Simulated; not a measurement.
# Pt2F6Rb2, r2SCAN: a self-consistent calculation at fixed positions

Program: an electronic-structure code (development build), plane waves with its own PAW datasets. The cell is a known structure type with other elements put in, then strained and with its atoms displaced. It was generated, and needn't be a real material.

## Input

Lengths are in Å, energies in eV and positions fractional. Keys for the starting density, mixing and convergence are left out.

```yaml
crystal:
  lattice:
    - [-3.149171, 3.091402, 4.120473]
    - [3.203988, -3.075346, 4.149566]
    - [3.208148, 3.134323, -4.108421]
  atoms:
    - { symbol: Pt, position: [0.520023, 0.010038, 0.514242] }
    - { symbol: Pt, position: [0.987848, 0.489313, 0.479278] }
    - { symbol: F, position: [0.755052, 0.253171, 0.494503] }
    - { symbol: F, position: [0.260163, 0.749488, 0.493705] }
    - { symbol: Rb, position: [0.259454, 0.247516, 0.007593] }
    - { symbol: Rb, position: [0.758725, 0.752694, 0.998536] }
    - { symbol: F, position: [0.736868, 0.24431, 0.974391] }
    - { symbol: F, position: [0.217392, 0.263577, 0.491946] }
    - { symbol: F, position: [0.28052, 0.768925, 0.042114] }
    - { symbol: F, position: [0.779245, 0.731479, 0.508225] }
kpoints:
  mp_grid: { grid: [4, 4, 4], shift: [0.5, 0.0, 0.5] }
magnetization:
  spin_polarized: false
scf:
  occupations: { method: fermi_dirac }
  lower_state_search: "off"
hamiltonian:
  pseudopotentials: { kind: paw }
  xc: r2scan
total_charge: 1
basis:
  ecutwfc: 500
```

## Result

- Free energy: -36495.4205 eV per cell, -3649.5421 eV per atom (its zero depends on the PAW datasets)
- Energy extrapolated to zero smearing: -36495.3662 eV per cell
- Valence electrons: 95
- k-points at the start of the run: 32
- Spin: not polarised

Electrons near each atom are the smooth valence density's integral over a sphere (radii in Å: Pt 1.40, F 0.96, Rb 1.40). The spheres may overlap, only waves up to 11 Å⁻¹ are summed, and the values aren't ionic charges.

| Atom | Electrons |
|---|---|
| Pt 1 | 16.62 |
| Pt 2 | 16.78 |
| F 3 | 6.74 |
| F 4 | 6.70 |
| Rb 5 | 7.43 |
| Rb 6 | 7.43 |
| F 7 | 6.68 |
| F 8 | 6.69 |
| F 9 | 6.65 |
| F 10 | 6.70 |

Long-wave Fourier components of the smooth valence density, as its integral over the cell times exp(-iG·r), in electrons:

| h k l | d, Å | Re | Im |
|---|---|---|---|
| 0 1 0 | 5.099 | -0.22 | -1.91 |
| 1 0 -1 | 5.035 | -0.26 | 0.19 |
| 1 0 0 | 4.982 | 0.55 | 2.99 |
| 0 1 -1 | 4.965 | 0.86 | -1.25 |
| 0 0 1 | 4.508 | -28.3 | -1.90 |
| 1 -1 0 | 4.425 | -28.5 | 0.66 |
| 1 1 -1 | 4.135 | 27.6 | 0.23 |
| 1 -1 -1 | 3.205 | 20.6 | -2.64 |
| 1 -1 1 | 3.112 | 20.3 | -0.07 |
| 1 1 0 | 3.065 | -19.3 | -0.95 |
| 0 2 -1 | 3.031 | -19.4 | 0.29 |
| 1 1 -2 | 3.029 | -19.3 | -0.12 |
| 2 0 -1 | 3.012 | -19.5 | 1.69 |
| 0 1 1 | 2.724 | 3.33 | 3.16 |

This state isn't known to be the ground state.
